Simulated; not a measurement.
# In4O6, HSE06: a self-consistent calculation at fixed positions

Program: an electronic-structure code (development build), plane waves with its own PAW datasets. The cell matches entry 4343793 of the Crystallography Open Database, at 1.004 times its volume per atom.

## Input

Lengths are in Å, energies in eV and positions fractional. Keys for the starting density, mixing and convergence are left out.

```yaml
crystal:
  lattice:
    - [2.74707, 4.758063, 0.0]
    - [-2.74707, 4.758063, 0.0]
    - [0.0, -3.172042, 4.842963]
  atoms:
    - { symbol: In, position: [0.35731, 0.35731, 0.07193] }
    - { symbol: In, position: [0.14269, 0.14269, 0.42807] }
    - { symbol: In, position: [0.64269, 0.64269, 0.92807] }
    - { symbol: In, position: [0.85731, 0.85731, 0.57193] }
    - { symbol: O, position: [0.548, 0.952, 0.75] }
    - { symbol: O, position: [0.25, 0.548, 0.75] }
    - { symbol: O, position: [0.952, 0.25, 0.75] }
    - { symbol: O, position: [0.452, 0.048, 0.25] }
    - { symbol: O, position: [0.75, 0.452, 0.25] }
    - { symbol: O, position: [0.048, 0.75, 0.25] }
kpoints:
  mp_grid: { grid: [3, 3, 2], shift: [0, 0, 0] }
magnetization:
  spin_polarized: false
scf:
  occupations: { method: fermi_dirac }
hamiltonian:
  pseudopotentials: { kind: paw }
  xc: hse06
basis:
  ecutwfc: 420
```

## Result

The hybrid ran on the mesh above. Its free energy and density were then corrected to a 4×4×4 mesh, by adding the change that a PBE run showed between the two meshes.

- Free energy: -25811.0129 eV per cell, -2581.1013 eV per atom (its zero depends on the PAW datasets)
- Valence electrons: 88
- k-points at the start of the run: 8
- Spin: not polarised

Electrons near each atom are the smooth valence density's integral over a sphere (radii in Å: In 1.40, O 0.95). The spheres may overlap, only waves up to 11 Å⁻¹ are summed, and the values aren't ionic charges.

| Atom | Electrons |
|---|---|
| In 1 | 11.60 |
| In 2 | 11.60 |
| In 3 | 11.60 |
| In 4 | 11.60 |
| O 5 | 5.74 |
| O 6 | 5.74 |
| O 7 | 5.74 |
| O 8 | 5.74 |
| O 9 | 5.74 |
| O 10 | 5.74 |

Long-wave Fourier components of the smooth valence density, as its integral over the cell times exp(-iG·r), in electrons:

| h k l | d, Å | Re | Im |
|---|---|---|---|
| 0 1 -1 | 3.980 | -12.3 | 0.00 |
| 1 0 -1 | 3.980 | -12.3 | 0.00 |
| 1 1 0 | 3.980 | -12.3 | 0.00 |
| 0 1 1 | 2.887 | -22.6 | 0.00 |
| 1 0 1 | 2.887 | -22.6 | 0.00 |
| 1 1 -2 | 2.887 | -22.6 | 0.00 |
| 1 2 -1 | 2.747 | 15.7 | 0.00 |
| 1 -1 0 | 2.747 | 15.7 | 0.00 |
| 2 1 -1 | 2.747 | 15.7 | 0.00 |
| 0 0 2 | 2.421 | -7.62 | 0.00 |
| 1 2 0 | 2.389 | -18.7 | 0.00 |
| 1 2 -2 | 2.389 | 18.7 | 0.00 |
| 1 -1 1 | 2.389 | -18.7 | 0.00 |
| 1 -1 -1 | 2.389 | 18.7 | 0.00 |

This state isn't known to be the ground state.
